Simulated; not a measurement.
# Se8Ga2Sc3Ag, PBE: a self-consistent calculation at fixed positions

Program: an electronic-structure code (development build), plane waves with its own PAW datasets. The cell is a known structure type with other elements put in, then strained and with its atoms displaced. It was generated, and needn't be a real material.

## Input

Lengths are in Å, energies in eV and positions fractional. Keys for the starting density, mixing and convergence are left out.

```yaml
crystal:
  lattice:
    - [7.806001, -0.010592, 0.027874]
    - [-3.912173, 6.934601, 0.075159]
    - [0.022465, 0.082916, 6.501655]
  atoms:
    - { symbol: Se, position: [0.309698, 0.660371, 0.718451] }
    - { symbol: Se, position: [0.658429, 0.298601, 0.224703] }
    - { symbol: Se, position: [0.624044, 0.796924, 0.223783] }
    - { symbol: Se, position: [0.209067, 0.841337, 0.292161] }
    - { symbol: Se, position: [0.179085, 0.348106, 0.266787] }
    - { symbol: Se, position: [0.85531, 0.652104, 0.775179] }
    - { symbol: Se, position: [0.808405, 0.126439, 0.772779] }
    - { symbol: Se, position: [0.351464, 0.164971, 0.773441] }
    - { symbol: Ga, position: [0.327669, 0.664371, 0.416877] }
    - { symbol: Ga, position: [0.658773, 0.364393, 0.564799] }
    - { symbol: Sc, position: [0.496851, 0.991165, 0.04343] }
    - { symbol: Sc, position: [0.991394, 0.49891, 0.028161] }
    - { symbol: Sc, position: [0.490615, 0.468249, 0.02591] }
    - { symbol: Ag, position: [0.969124, 0.98037, 0.523567] }
kpoints:
  mp_grid: { grid: [3, 3, 3], shift: [0.0, 0.0, 0.5] }
magnetization:
  spin_polarized: false
scf:
  occupations: { method: fermi_dirac }
  lower_state_search: "off"
hamiltonian:
  pseudopotentials: { kind: paw }
  xc: pbe
basis:
  ecutwfc: 420
```

## Result

- Free energy: -65327.8898 eV per cell, -4666.2778 eV per atom (its zero depends on the PAW datasets)
- Energy extrapolated to zero smearing: -65327.8806 eV per cell
- Valence electrons: 206
- k-points at the start of the run: 14
- Spin: not polarised

Electrons near each atom are the smooth valence density's integral over a sphere (radii in Å: Se 1.40, Ga 1.40, Sc 1.40, Ag 1.40). The spheres may overlap, only waves up to 11 Å⁻¹ are summed, and the values aren't ionic charges.

| Atom | Electrons |
|---|---|
| Se 1 | 15.42 |
| Se 2 | 15.33 |
| Se 3 | 15.19 |
| Se 4 | 15.25 |
| Se 5 | 15.10 |
| Se 6 | 15.06 |
| Se 7 | 14.93 |
| Se 8 | 15.01 |
| Ga 9 | 13.07 |
| Ga 10 | 11.99 |
| Sc 11 | 9.70 |
| Sc 12 | 9.43 |
| Sc 13 | 9.49 |
| Ag 14 | 17.87 |

Long-wave Fourier components of the smooth valence density, as its integral over the cell times exp(-iG·r), in electrons:

| h k l | d, Å | Re | Im |
|---|---|---|---|
| 0 1 0 | 6.928 | -5.07 | 3.67 |
| 1 -1 0 | 6.809 | -11.7 | 0.05 |
| 1 0 0 | 6.793 | -12.6 | -2.47 |
| 0 0 1 | 6.500 | -7.38 | -3.96 |
| 0 1 1 | 4.802 | -4.48 | -4.17 |
| 1 0 1 | 4.741 | -29.3 | 21.7 |
| 1 -1 -1 | 4.717 | -26.8 | -9.90 |
| 1 -1 1 | 4.687 | 1.74 | 3.00 |
| 0 1 -1 | 4.681 | -17.5 | -14.1 |
| 1 0 -1 | 4.653 | -3.02 | -3.21 |
| 1 -2 0 | 3.980 | 27.4 | 8.30 |
| 1 1 0 | 3.970 | 25.9 | 9.44 |
| 2 -1 0 | 3.903 | 27.6 | 7.81 |
| 0 2 0 | 3.464 | -15.6 | -0.65 |

This state isn't known to be the ground state.
